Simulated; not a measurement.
# O6CoReSr2, r2SCAN: a self-consistent calculation at fixed positions

Program: an electronic-structure code (development build), plane waves with its own PAW datasets. The cell matches entry 4031263 of the Crystallography Open Database, at 0.992 times its volume per atom.

## Input

Lengths are in Å, energies in eV and positions fractional. Keys for the starting density, mixing and convergence are left out.

```yaml
crystal:
  lattice:
    - [0.0, 5.547579, 0.0]
    - [5.547579, 0.0, 0.0]
    - [2.77379, 2.77379, -3.964708]
  atoms:
    - { symbol: O, position: [0.2282, 0.2897, 0.0] }
    - { symbol: O, position: [0.2897, 0.7718, 0.0] }
    - { symbol: O, position: [0.7718, 0.7103, 0.0] }
    - { symbol: O, position: [0.7103, 0.2282, 0.0] }
    - { symbol: Co, position: [0.0, 0.0, 0.0] }
    - { symbol: Re, position: [0.5, 0.5, 0.0] }
    - { symbol: Sr, position: [0.75, 0.25, 0.5] }
    - { symbol: Sr, position: [0.25, 0.75, 0.5] }
    - { symbol: O, position: [0.2575, 0.2575, 0.485] }
    - { symbol: O, position: [0.7425, 0.7425, 0.515] }
kpoints:
  mp_grid: { grid: [4, 4, 5], shift: [0.0, 0.0, 0.5] }
magnetization:
  spin_polarized: false
scf:
  occupations: { method: fermi_dirac }
  lower_state_search: "off"
hamiltonian:
  pseudopotentials: { kind: paw }
  xc: r2scan
total_charge: -2
basis:
  ecutwfc: 500
```

## Result

- Free energy: -26513.9423 eV per cell, -2651.3942 eV per atom (its zero depends on the PAW datasets)
- Energy extrapolated to zero smearing: -26513.7623 eV per cell
- Valence electrons: 90
- k-points at the start of the run: 42
- Spin: not polarised

Electrons near each atom are the smooth valence density's integral over a sphere (radii in Å: O 0.95, Co 1.39, Re 1.40, Sr 1.40). The spheres may overlap, only waves up to 11 Å⁻¹ are summed, and the values aren't ionic charges.

| Atom | Electrons |
|---|---|
| O 1 | 5.85 |
| O 2 | 5.85 |
| O 3 | 5.85 |
| O 4 | 5.85 |
| Co 5 | 17.09 |
| Re 6 | 15.20 |
| Sr 7 | 8.13 |
| Sr 8 | 8.13 |
| O 9 | 5.84 |
| O 10 | 5.84 |

Long-wave Fourier components of the smooth valence density, as its integral over the cell times exp(-iG·r), in electrons:

| h k l | d, Å | Re | Im |
|---|---|---|---|
| 0 1 1 | 4.546 | 1.83 | 0.00 |
| 1 0 1 | 4.546 | 1.82 | 0.00 |
| 1 0 0 | 4.546 | 1.82 | 0.00 |
| 0 1 0 | 4.546 | 1.82 | 0.00 |
| 0 0 1 | 3.965 | 22.7 | 0.00 |
| 1 1 1 | 3.923 | 21.8 | 0.00 |
| 1 -1 0 | 3.923 | 21.8 | 0.00 |
| 1 1 2 | 2.788 | 18.9 | 0.00 |
| 1 -1 1 | 2.788 | 18.9 | 0.00 |
| 1 -1 -1 | 2.788 | 18.9 | 0.00 |
| 1 1 0 | 2.788 | 18.9 | 0.00 |
| 0 2 1 | 2.774 | 20.8 | 0.00 |
| 2 0 1 | 2.774 | 20.8 | 0.00 |
| 0 1 2 | 2.386 | 5.08 | 0.00 |

This state isn't known to be the ground state.
